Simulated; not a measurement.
# Ag2Ho, LDA: a self-consistent calculation at fixed positions

Program: an electronic-structure code (development build), plane waves with its own PAW datasets. The cell is a known structure type with other elements put in, at an estimated volume. It was generated, and needn't be a real material.

## Input

Lengths are in Å, energies in eV and positions fractional. Keys for the starting density, mixing and convergence are left out.

```yaml
crystal:
  lattice:
    - [2.26570837, 3.92432237, 0.0]
    - [-2.26570837, 3.92432237, 0.0]
    - [0.0, 0.0, 3.26813]
  atoms:
    - { symbol: Ag, position: [0.3333, 0.3334, 0.5] }
    - { symbol: Ag, position: [0.6666, 0.6667, 0.5] }
    - { symbol: Ho, position: [0.0, 0.0, 0.0], spin: 4, spin_axis: [1.0, 0.0, 0.0] }
kpoints:
  mp_grid: { grid: [5, 5, 6], shift: [0.0, 0.0, 0.5] }
magnetization:
  noncollinear: true
  spin_orbit: false
  spin_spiral: { q: [0.0, 0.0, 0.5] }
scf:
  occupations: { method: fermi_dirac, width: 0.0133 }
hamiltonian:
  pseudopotentials: { kind: paw }
  xc: lda
basis:
  ecutwfc: 420
```

## Result

- Free energy: -26016.4134 eV per cell, -8672.1378 eV per atom (its zero depends on the PAW datasets)
- Energy extrapolated to zero smearing: -26016.4109 eV per cell
- Valence electrons: 59
- k-points at the start of the run: 45
- Spin: spinor wavefunctions

Electrons near each atom are the smooth valence density's integral over a sphere (radii in Å: Ag 1.40, Ho 1.40). The spheres may overlap, only waves up to 11 Å⁻¹ are summed, and the values aren't ionic charges. The spin moments are the program's own, under a smooth weight round each atom that overlaps its neighbours', so an atom can show some of a neighbour's spin and they needn't add up to the total. Each is in the spiral's frame at its atom.

| Atom | Electrons | Spin moment (x, y, z), μB |
|---|---|---|
| Ag 1 | 18.32 | 0.00, 0.00, 0.00 |
| Ag 2 | 18.32 | 0.00, 0.00, 0.00 |
| Ho 3 | 18.96 | 3.41, 0.00, 0.00 |

Long-wave Fourier components of the smooth valence density, as its integral over the cell times exp(-iG·r), in electrons:

| h k l | d, Å | Re | Im |
|---|---|---|---|
| 1 1 0 | 3.924 | 0.99 | 0.00 |
| 1 0 0 | 3.924 | 0.99 | 0.00 |
| 0 1 0 | 3.924 | 0.99 | 0.00 |
| 0 0 1 | 3.268 | -12.5 | 0.00 |
| 1 1 1 | 2.511 | 22.6 | 0.00 |
| 1 1 -1 | 2.511 | 22.6 | 0.00 |
| 0 1 1 | 2.511 | 22.6 | 0.00 |
| 0 1 -1 | 2.511 | 22.6 | 0.00 |
| 1 0 1 | 2.511 | 22.6 | 0.00 |
| 1 0 -1 | 2.511 | 22.6 | 0.00 |
| 2 1 0 | 2.266 | 30.1 | 0.01 |
| 1 2 0 | 2.266 | 30.1 | -0.01 |
| 1 -1 0 | 2.266 | 30.1 | 0.01 |
| 2 2 0 | 1.962 | 1.05 | 0.00 |

A later search on this cell and these settings reached a state 1.1 meV per atom lower, so the state above isn't the ground state. An open f shell has many self-consistent states, and a run often ends in a higher one.
